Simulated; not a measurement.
# BaRuHSn, r2SCAN with spin-orbit coupling: a self-consistent calculation at fixed positions

Program: an electronic-structure code (development build), plane waves with its own PAW datasets. The cell is a known structure type with other elements put in, at an estimated volume. It was generated, and needn't be a real material.

## Input

Lengths are in Å, energies in eV and positions fractional. Keys for the starting density, mixing and convergence are left out.

```yaml
crystal:
  lattice:
    - [4.512662, 0.0, 0.0]
    - [-2.256331, 3.90808, 0.0]
    - [0.0, 0.0, 5.244151]
  atoms:
    - { symbol: Ba, position: [0.0, 0.0, 0.0] }
    - { symbol: Ru, position: [0.6667, 0.3333, 0.5509] }
    - { symbol: H, position: [0.6667, 0.3333, 0.8737] }
    - { symbol: Sn, position: [0.3333, 0.6667, 0.4424] }
kpoints:
  mp_grid: { grid: [5, 5, 4], shift: [0.0, 0.0, 0.5] }
magnetization:
  noncollinear: true
  spin_orbit: true
scf:
  occupations: { method: fermi_dirac }
hamiltonian:
  pseudopotentials: { kind: paw_fr }
  xc: r2scan
basis:
  ecutwfc: 500
```

## Result

- Free energy: -17880.6574 eV per cell, -4470.1644 eV per atom (its zero depends on the PAW datasets)
- Energy extrapolated to zero smearing: -17880.6062 eV per cell
- Valence electrons: 41
- k-points at the start of the run: 30
- Spin: spinor wavefunctions, with every site's spin moment under 0.01 μB

Electrons near each atom are the smooth valence density's integral over a sphere (radii in Å: Ba 1.40, Ru 1.40, H 0.66, Sn 1.40). The spheres may overlap, only waves up to 11 Å⁻¹ are summed, and the values aren't ionic charges.

| Atom | Electrons |
|---|---|
| Ba 1 | 7.37 |
| Ru 2 | 15.14 |
| H 3 | 0.70 |
| Sn 4 | 12.40 |

Long-wave Fourier components of the smooth valence density, as its integral over the cell times exp(-iG·r), in electrons:

| h k l | d, Å | Re | Im |
|---|---|---|---|
| 0 0 1 | 5.244 | -16.2 | 0.85 |
| 1 0 0 | 3.908 | -6.20 | 2.37 |
| 0 1 0 | 3.908 | -6.20 | -2.37 |
| 1 -1 0 | 3.908 | -6.21 | -2.37 |
| 0 1 1 | 3.134 | 18.0 | 0.57 |
| 0 1 -1 | 3.134 | 6.31 | 1.28 |
| 1 0 1 | 3.134 | 6.31 | -1.28 |
| 1 0 -1 | 3.134 | 18.0 | -0.57 |
| 1 -1 1 | 3.134 | 18.0 | 0.57 |
| 1 -1 -1 | 3.134 | 6.33 | 1.28 |
| 0 0 2 | 2.622 | 14.6 | 0.41 |
| 1 1 0 | 2.256 | 15.1 | 0.00 |
| 2 -1 0 | 2.256 | 15.1 | 0.00 |
| 1 -2 0 | 2.256 | 15.1 | 0.00 |

This state isn't known to be the ground state.
